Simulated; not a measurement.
# CH4, a composed functional: a self-consistent calculation at fixed positions

Program: an electronic-structure code (development build), plane waves with its own PAW datasets. The system is an isolated atom, molecule or cluster in a periodic box.

## Input

Lengths are in Å, energies in eV and positions fractional. Keys for the starting density, mixing and convergence are left out.

```yaml
crystal:
  lattice:
    - [11.270684, 0.0, 0.0]
    - [0.0, 11.353892, 0.0]
    - [0.0, 0.0, 11.434467]
  atoms:
    - { symbol: C, position: [0.510585946, 0.48648351, 0.495861727] }
    - { symbol: H, position: [0.434537206, 0.431352659, 0.514224645] }
    - { symbol: H, position: [0.565462794, 0.44441015, 0.428313081] }
    - { symbol: H, position: [0.561348019, 0.499624606, 0.571686919] }
    - { symbol: H, position: [0.479971369, 0.568647341, 0.462796232] }
kpoints:
  mp_grid: { grid: [1, 1, 1], shift: [0.0, 0.0, 0.0] }
magnetization:
  spin_polarized: false
scf:
  occupations: { method: fermi_dirac }
  lower_state_search: "off"
hamiltonian:
  pseudopotentials: { kind: paw }
  xc: { exchange: { rpw86: 0.77, rpbe: 0.23 }, correlation: pbe }
basis:
  ecutwfc: 420
```

## Result

- Free energy: -319.6311 eV per cell, -63.9262 eV per atom (its zero depends on the PAW datasets)
- Energy extrapolated to zero smearing: -319.6311 eV per cell
- Valence electrons: 8
- k-points at the start of the run: 1
- Spin: not polarised

Electrons near each atom are the smooth valence density's integral over a sphere (radii in Å: C 1.06, H 0.66). The spheres may overlap, only waves up to 11 Å⁻¹ are summed, and the values aren't ionic charges.

| Atom | Electrons |
|---|---|
| C 1 | 4.67 |
| H 2 | 0.89 |
| H 3 | 0.87 |
| H 4 | 0.93 |
| H 5 | 0.91 |

Long-wave Fourier components of the smooth valence density, as its integral over the cell times exp(-iG·r), in electrons:

| h k l | d, Å | Re | Im |
|---|---|---|---|
| 0 0 1 | 11.434 | -7.52 | -0.24 |
| 0 1 0 | 11.354 | -7.49 | -0.66 |
| 1 0 0 | 11.271 | -7.49 | 0.50 |
| 0 1 1 | 8.057 | 7.02 | 0.81 |
| 0 1 -1 | 8.057 | 7.06 | 0.42 |
| 1 0 1 | 8.027 | 7.07 | -0.19 |
| 1 0 -1 | 8.027 | 7.02 | -0.65 |
| 1 1 0 | 7.999 | 7.06 | 0.09 |
| 1 -1 0 | 7.999 | 6.97 | -1.09 |
| 1 1 1 | 6.554 | -6.63 | -0.38 |
| 1 1 -1 | 6.554 | -6.63 | 0.14 |
| 1 -1 1 | 6.554 | -6.60 | 0.85 |
| 1 -1 -1 | 6.554 | -6.54 | 1.10 |
| 0 0 2 | 5.717 | 6.25 | 0.42 |

This state isn't known to be the ground state.
